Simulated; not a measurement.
# Sr2Zr2Si2, PBE: a self-consistent calculation at fixed positions

Program: an electronic-structure code (development build), plane waves with its own PAW datasets. The cell is a known structure type with other elements put in, at an estimated volume. It was generated, and needn't be a real material.

## Input

Lengths are in Å, energies in eV and positions fractional. Keys for the starting density, mixing and convergence are left out.

```yaml
crystal:
  lattice:
    - [4.203691, 0.0, 0.0]
    - [0.0, 4.203691, 0.0]
    - [0.0, 0.0, 8.204877]
  atoms:
    - { symbol: Sr, position: [0.0, 0.0, 0.0] }
    - { symbol: Sr, position: [0.5, 0.5, 0.0] }
    - { symbol: Zr, position: [0.5, 0.0, 0.64] }
    - { symbol: Zr, position: [0.0, 0.5, 0.36] }
    - { symbol: Si, position: [0.5, 0.0, 0.255] }
    - { symbol: Si, position: [0.0, 0.5, 0.745] }
kpoints:
  mp_grid: { grid: [4, 4, 3], shift: [0.5, 0.5, 0.5] }
magnetization:
  spin_polarized: false
scf:
  occupations: { method: cold, width: 0.0103 }
  lower_state_search: "off"
hamiltonian:
  pseudopotentials: { kind: paw }
  xc: pbe
basis:
  ecutwfc: 420
```

## Result

- Free energy: -16726.5024 eV per cell, -2787.7504 eV per atom (its zero depends on the PAW datasets)
- Energy extrapolated to zero smearing: -16726.5025 eV per cell
- Valence electrons: 52
- k-points at the start of the run: 6
- Spin: not polarised

Electrons near each atom are the smooth valence density's integral over a sphere (radii in Å: Sr 1.40, Zr 1.40, Si 1.40). The spheres may overlap, only waves up to 11 Å⁻¹ are summed, and the values aren't ionic charges.

| Atom | Electrons |
|---|---|
| Sr 1 | 8.37 |
| Sr 2 | 8.37 |
| Zr 3 | 9.71 |
| Zr 4 | 9.71 |
| Si 5 | 3.25 |
| Si 6 | 3.25 |

Long-wave Fourier components of the smooth valence density, as its integral over the cell times exp(-iG·r), in electrons:

| h k l | d, Å | Re | Im |
|---|---|---|---|
| 0 0 1 | 8.205 | 3.72 | 0.00 |
| 0 0 2 | 4.102 | 5.44 | 0.00 |
| 0 1 1 | 3.741 | 0.00 | 7.59 |
| 0 1 -1 | 3.741 | 0.00 | -7.59 |
| 1 0 1 | 3.741 | 0.00 | -7.59 |
| 1 0 -1 | 3.741 | 0.00 | 7.59 |
| 1 1 0 | 2.973 | -4.45 | 0.00 |
| 1 -1 0 | 2.973 | -4.45 | 0.00 |
| 0 1 2 | 2.936 | 0.00 | -11.0 |
| 0 1 -2 | 2.936 | 0.00 | 11.0 |
| 1 0 2 | 2.936 | 0.00 | 11.0 |
| 1 0 -2 | 2.936 | 0.00 | -11.0 |
| 1 1 1 | 2.795 | 15.2 | 0.00 |
| 1 1 -1 | 2.795 | 15.2 | 0.00 |

This state isn't known to be the ground state.
